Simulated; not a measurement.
# Pt4Hg2Se6, revPBE: a self-consistent calculation at fixed positions

Program: an electronic-structure code (development build), plane waves with its own PAW datasets. The cell is a known structure type with other elements put in, at an estimated volume, with no exact symmetry. It was generated, and needn't be a real material.

## Input

Lengths are in Å, energies in eV and positions fractional. Keys for the starting density, mixing and convergence are left out.

```yaml
crystal:
  lattice:
    - [7.42575704, -0.16734515, -0.00571559]
    - [-0.16734515, 7.36097631, 0.1042041]
    - [-0.00411948, 0.0751002, 5.30902818]
  atoms:
    - { symbol: Pt, position: [0.010128, 0.006211, 0.008611] }
    - { symbol: Pt, position: [0.479317, 0.998935, 0.968196] }
    - { symbol: Pt, position: [0.993583, 0.509742, 0.008688] }
    - { symbol: Pt, position: [0.517869, 0.516286, 0.010018] }
    - { symbol: Hg, position: [0.333319, 0.636752, 0.395072] }
    - { symbol: Hg, position: [0.691443, 0.347238, 0.620427] }
    - { symbol: Se, position: [0.831491, 0.194401, 0.245722] }
    - { symbol: Se, position: [0.815195, 0.656065, 0.234912] }
    - { symbol: Se, position: [0.361736, 0.199148, 0.24439] }
    - { symbol: Se, position: [0.17296, 0.809433, 0.787944] }
    - { symbol: Se, position: [0.658858, 0.836344, 0.729152] }
    - { symbol: Se, position: [0.18325, 0.346117, 0.708363] }
kpoints:
  mp_grid: { grid: [3, 3, 4], shift: [0.5, 0.0, 0.0] }
magnetization:
  spin_polarized: false
scf:
  occupations: { method: fermi_dirac }
  lower_state_search: "off"
hamiltonian:
  pseudopotentials: { kind: paw }
  xc: revpbe
basis:
  ecutwfc: 420
```

## Result

- Free energy: -110615.5652 eV per cell, -9217.9638 eV per atom (its zero depends on the PAW datasets)
- Energy extrapolated to zero smearing: -110615.4367 eV per cell
- Valence electrons: 208
- k-points at the start of the run: 19
- Spin: not polarised

Electrons near each atom are the smooth valence density's integral over a sphere (radii in Å: Pt 1.40, Hg 1.40, Se 1.40). The spheres may overlap, only waves up to 11 Å⁻¹ are summed, and the values aren't ionic charges.

| Atom | Electrons |
|---|---|
| Pt 1 | 16.96 |
| Pt 2 | 17.04 |
| Pt 3 | 17.11 |
| Pt 4 | 16.72 |
| Hg 5 | 18.52 |
| Hg 6 | 18.53 |
| Se 7 | 15.01 |
| Se 8 | 15.24 |
| Se 9 | 14.95 |
| Se 10 | 15.05 |
| Se 11 | 15.02 |
| Se 12 | 14.82 |

Long-wave Fourier components of the smooth valence density, as the integral over the cell of the density times exp(-iG·r), in electrons:

| h k l | d, Å | Re | Im |
|---|---|---|---|
| 1 0 0 | 7.420 | -7.06 | 1.54 |
| 0 1 0 | 7.353 | -16.2 | -0.42 |
| 1 -1 0 | 5.345 | -4.84 | -1.08 |
| 0 0 1 | 5.307 | 34.5 | 0.77 |
| 1 1 0 | 5.109 | 6.09 | -3.28 |
| 0 1 1 | 4.362 | 6.17 | 12.8 |
| 1 0 -1 | 4.318 | 4.84 | 1.17 |
| 1 0 1 | 4.316 | 19.1 | -1.94 |
| 0 1 -1 | 4.247 | 26.0 | -0.31 |
| 1 -1 -1 | 3.806 | 12.9 | -5.67 |
| 1 -1 1 | 3.727 | 0.02 | -20.0 |
| 1 1 1 | 3.716 | -13.6 | -8.44 |
| 2 0 0 | 3.710 | -4.44 | 3.78 |
| 0 2 0 | 3.677 | 0.92 | -1.58 |

This state isn't known to be the ground state.
